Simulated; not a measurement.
# HoGa3, PBE: a self-consistent calculation at fixed positions

Program: an electronic-structure code (development build), plane waves with its own PAW datasets. The cell is a known structure type with other elements put in, at an estimated volume. It was generated, and needn't be a real material.

## Input

Lengths are in Å, energies in eV and positions fractional. Keys for the starting density, mixing and convergence are left out.

```yaml
crystal:
  lattice:
    - [0.0, 3.989802, 0.0]
    - [3.989802, 0.0, 0.0]
    - [1.994901, 1.994901, -4.598434]
  atoms:
    - { symbol: Ho, position: [0.0, 0.0, 0.0] }
    - { symbol: Ga, position: [0.5, 0.5, 0.0] }
    - { symbol: Ga, position: [0.75, 0.25, 0.5] }
    - { symbol: Ga, position: [0.25, 0.75, 0.5] }
kpoints:
  mp_grid: { grid: [5, 5, 4], shift: [0.0, 0.0, 0.5] }
magnetization:
  spin_polarized: false
scf:
  occupations: { method: methfessel_paxton, width: 0.0164 }
  lower_state_search: "off"
hamiltonian:
  pseudopotentials: { kind: paw }
  xc: pbe
basis:
  ecutwfc: 420
```

## Result

- Free energy: -22666.8888 eV per cell, -5666.7222 eV per atom (its zero depends on the PAW datasets)
- Energy extrapolated to zero smearing: -22666.8888 eV per cell
- Valence electrons: 60
- k-points at the start of the run: 30
- Spin: not polarised

Electrons near each atom are the smooth valence density's integral over a sphere (radii in Å: Ho 1.40, Ga 1.40). The spheres may overlap, only waves up to 11 Å⁻¹ are summed, and the values aren't ionic charges.

| Atom | Electrons |
|---|---|
| Ho 1 | 19.16 |
| Ga 2 | 12.09 |
| Ga 3 | 12.01 |
| Ga 4 | 12.01 |

Long-wave Fourier components of the smooth valence density, as the integral over the cell of the density times exp(-iG·r), in electrons:

| h k l | d, Å | Re | Im |
|---|---|---|---|
| 0 0 1 | 4.598 | 6.15 | 0.00 |
| 0 1 0 | 3.660 | 5.29 | 0.00 |
| 0 1 1 | 3.660 | 5.29 | 0.00 |
| 1 0 0 | 3.660 | 5.29 | 0.00 |
| 1 0 1 | 3.660 | 5.29 | 0.00 |
| 1 1 1 | 2.821 | 4.13 | 0.00 |
| 1 -1 0 | 2.821 | 4.13 | 0.00 |
| 0 1 2 | 2.431 | 3.55 | 0.00 |
| 0 1 -1 | 2.431 | 3.55 | 0.00 |
| 1 0 2 | 2.431 | 3.55 | 0.00 |
| 1 0 -1 | 2.431 | 3.55 | 0.00 |
| 1 1 0 | 2.405 | 35.1 | 0.00 |
| 1 1 2 | 2.405 | 35.1 | 0.00 |
| 1 -1 1 | 2.405 | 35.1 | 0.00 |

This state isn't known to be the ground state. Spin polarisation was switched off, and a magnetic state may lie much lower.
